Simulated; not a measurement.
# Rb2GdErZn2Te6, PBE: a self-consistent calculation at fixed positions

Program: an electronic-structure code (development build), plane waves with its own PAW datasets. The cell is a crystal's, with a point defect. It was generated, and needn't be a real material.

## Input

Lengths are in Å, energies in eV and positions fractional. Keys for the starting density, mixing and convergence are left out.

```yaml
crystal:
  lattice:
    - [4.286159, -0.00256, -0.092357]
    - [2.14784, -8.286216, 0.143627]
    - [0.241896, 0.267309, -11.011056]
  atoms:
    - { symbol: Rb, position: [0.727346, 0.548237, 0.746717] }
    - { symbol: Rb, position: [0.306652, 0.511939, 0.23104] }
    - { symbol: Gd, position: [0.969752, 0.969197, 0.514372] }
    - { symbol: Er, position: [0.009145, 0.97827, 0.987772] }
    - { symbol: Zn, position: [0.438225, 0.089543, 0.753529] }
    - { symbol: Zn, position: [0.648183, 0.909048, 0.25461] }
    - { symbol: Te, position: [0.381005, 0.258226, 0.550659] }
    - { symbol: Te, position: [0.659278, 0.739808, 0.042459] }
    - { symbol: Te, position: [0.654407, 0.719754, 0.448648] }
    - { symbol: Te, position: [0.377714, 0.256336, 0.940554] }
    - { symbol: Te, position: [0.024543, 0.857278, 0.753206] }
    - { symbol: Te, position: [0.947187, 0.129178, 0.238988] }
kpoints:
  mp_grid: { grid: [4, 2, 2], shift: [0.5, 0.5, 0.5] }
magnetization:
  spin_polarized: false
scf:
  occupations: { method: fermi_dirac }
  lower_state_search: "off"
hamiltonian:
  pseudopotentials: { kind: paw }
  xc: pbe
basis:
  ecutwfc: 420
```

## Result

- Free energy: -76474.4577 eV per cell, -6372.8715 eV per atom (its zero depends on the PAW datasets)
- Energy extrapolated to zero smearing: -76473.7216 eV per cell
- Valence electrons: 178
- k-points at the start of the run: 8
- Spin: not polarised

Electrons near each atom are the smooth valence density's integral over a sphere (radii in Å: Rb 1.40, Gd 1.40, Er 1.40, Zn 1.40, Te 1.40). The spheres may overlap, only waves up to 11 Å⁻¹ are summed, and the values aren't ionic charges.

| Atom | Electrons |
|---|---|
| Rb 1 | 7.48 |
| Rb 2 | 7.47 |
| Gd 3 | 15.87 |
| Er 4 | 20.05 |
| Zn 5 | 11.28 |
| Zn 6 | 11.18 |
| Te 7 | 14.12 |
| Te 8 | 14.23 |
| Te 9 | 14.21 |
| Te 10 | 14.19 |
| Te 11 | 14.32 |
| Te 12 | 14.18 |

Long-wave Fourier components of the smooth valence density, as its integral over the cell times exp(-iG·r), in electrons:

| h k l | d, Å | Re | Im |
|---|---|---|---|
| 0 0 1 | 10.994 | 6.12 | 4.74 |
| 0 1 0 | 8.278 | 54.4 | 9.49 |
| 0 1 -1 | 6.768 | -0.04 | -3.35 |
| 0 1 1 | 6.468 | 12.2 | 2.57 |
| 0 0 2 | 5.497 | 15.2 | 0.49 |
| 0 1 -2 | 4.682 | 7.40 | 2.29 |
| 0 1 2 | 4.483 | 4.43 | 4.20 |
| 1 1 0 | 4.149 | -2.05 | 16.0 |
| 1 0 0 | 4.144 | 5.02 | 11.5 |
| 0 2 0 | 4.139 | -2.53 | 1.49 |
| 1 0 1 | 3.949 | 22.5 | -4.84 |
| 0 2 -1 | 3.935 | 10.7 | 2.80 |
| 1 1 1 | 3.922 | -7.05 | -5.28 |
| 1 1 -1 | 3.844 | 16.5 | 0.83 |

This state isn't known to be the ground state.
